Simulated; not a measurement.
# B12C3, a composed functional: a self-consistent calculation at fixed positions

Program: an electronic-structure code (development build), plane waves with its own PAW datasets. The cell is disordered. It was generated, and needn't be a real material.

## Input

Lengths are in Å, energies in eV and positions fractional. Keys for the starting density, mixing and convergence are left out.

```yaml
crystal:
  lattice:
    - [6.021622, 0.247294, -0.206012]
    - [0.96002, 4.782559, -0.109962]
    - [-0.081636, 1.534932, 4.056753]
  atoms:
    - { symbol: B, position: [0.34394, 0.642319, 0.174003] }
    - { symbol: B, position: [0.223904, 0.328602, 0.50756] }
    - { symbol: B, position: [0.257164, 0.980991, 0.34243] }
    - { symbol: B, position: [0.087684, 0.037394, 0.900177] }
    - { symbol: B, position: [0.793187, 0.362024, 0.892956] }
    - { symbol: B, position: [0.754731, 0.879829, 0.316116] }
    - { symbol: C, position: [0.418421, 0.003752, 0.885869] }
    - { symbol: C, position: [0.680706, 0.545464, 0.219509] }
    - { symbol: B, position: [0.011538, 0.63935, 0.116784] }
    - { symbol: B, position: [0.040958, 0.78133, 0.6289] }
    - { symbol: B, position: [0.476738, 0.231489, 0.165091] }
    - { symbol: B, position: [0.564095, 0.291428, 0.592734] }
    - { symbol: B, position: [0.724174, 0.822198, 0.794176] }
    - { symbol: B, position: [0.454996, 0.652904, 0.736653] }
    - { symbol: C, position: [0.950604, 0.222602, 0.345889] }
kpoints:
  mp_grid: { grid: [3, 4, 5], shift: [0.5, 0.0, 0.5] }
magnetization:
  spin_polarized: false
scf:
  occupations: { method: fermi_dirac }
  lower_state_search: "off"
hamiltonian:
  pseudopotentials: { kind: paw }
  xc: { exchange: { slater: 0.52, rpbe: 0.48 }, correlation: lda }
basis:
  ecutwfc: 420
```

## Result

- Free energy: -2583.1456 eV per cell, -172.2097 eV per atom (its zero depends on the PAW datasets)
- Energy extrapolated to zero smearing: -2583.0743 eV per cell
- Valence electrons: 48
- k-points at the start of the run: 31
- Spin: not polarised

Electrons near each atom are the smooth valence density's integral over a sphere (radii in Å: B 1.15, C 1.06). The spheres may overlap, only waves up to 11 Å⁻¹ are summed, and the values aren't ionic charges.

| Atom | Electrons |
|---|---|
| B 1 | 2.95 |
| B 2 | 2.78 |
| B 3 | 2.91 |
| B 4 | 2.72 |
| B 5 | 2.65 |
| B 6 | 2.68 |
| C 7 | 3.73 |
| C 8 | 3.72 |
| B 9 | 2.79 |
| B 10 | 2.71 |
| B 11 | 2.78 |
| B 12 | 2.84 |
| B 13 | 2.87 |
| B 14 | 2.72 |
| C 15 | 3.58 |

Long-wave Fourier components of the smooth valence density, as its integral over the cell times exp(-iG·r), in electrons:

| h k l | d, Å | Re | Im |
|---|---|---|---|
| 1 0 0 | 5.814 | -2.00 | 0.66 |
| 0 1 0 | 4.456 | 1.19 | 0.28 |
| 1 1 0 | 4.096 | 0.68 | -3.41 |
| 0 0 1 | 4.076 | 1.00 | -2.77 |
| 0 1 1 | 3.700 | -1.23 | 5.24 |
| 1 0 -1 | 3.548 | -2.74 | 2.47 |
| 1 1 1 | 3.285 | -2.06 | -2.48 |
| 1 0 1 | 3.160 | -0.86 | -0.92 |
| 1 -1 0 | 3.158 | 1.03 | -2.93 |
| 1 -1 -1 | 2.980 | -2.78 | -1.40 |
| 2 0 0 | 2.907 | 1.11 | 0.84 |
| 2 1 0 | 2.795 | 1.73 | -0.39 |
| 1 1 -1 | 2.608 | 0.36 | -0.76 |
| 0 1 -1 | 2.599 | 1.42 | -0.54 |

This state isn't known to be the ground state.
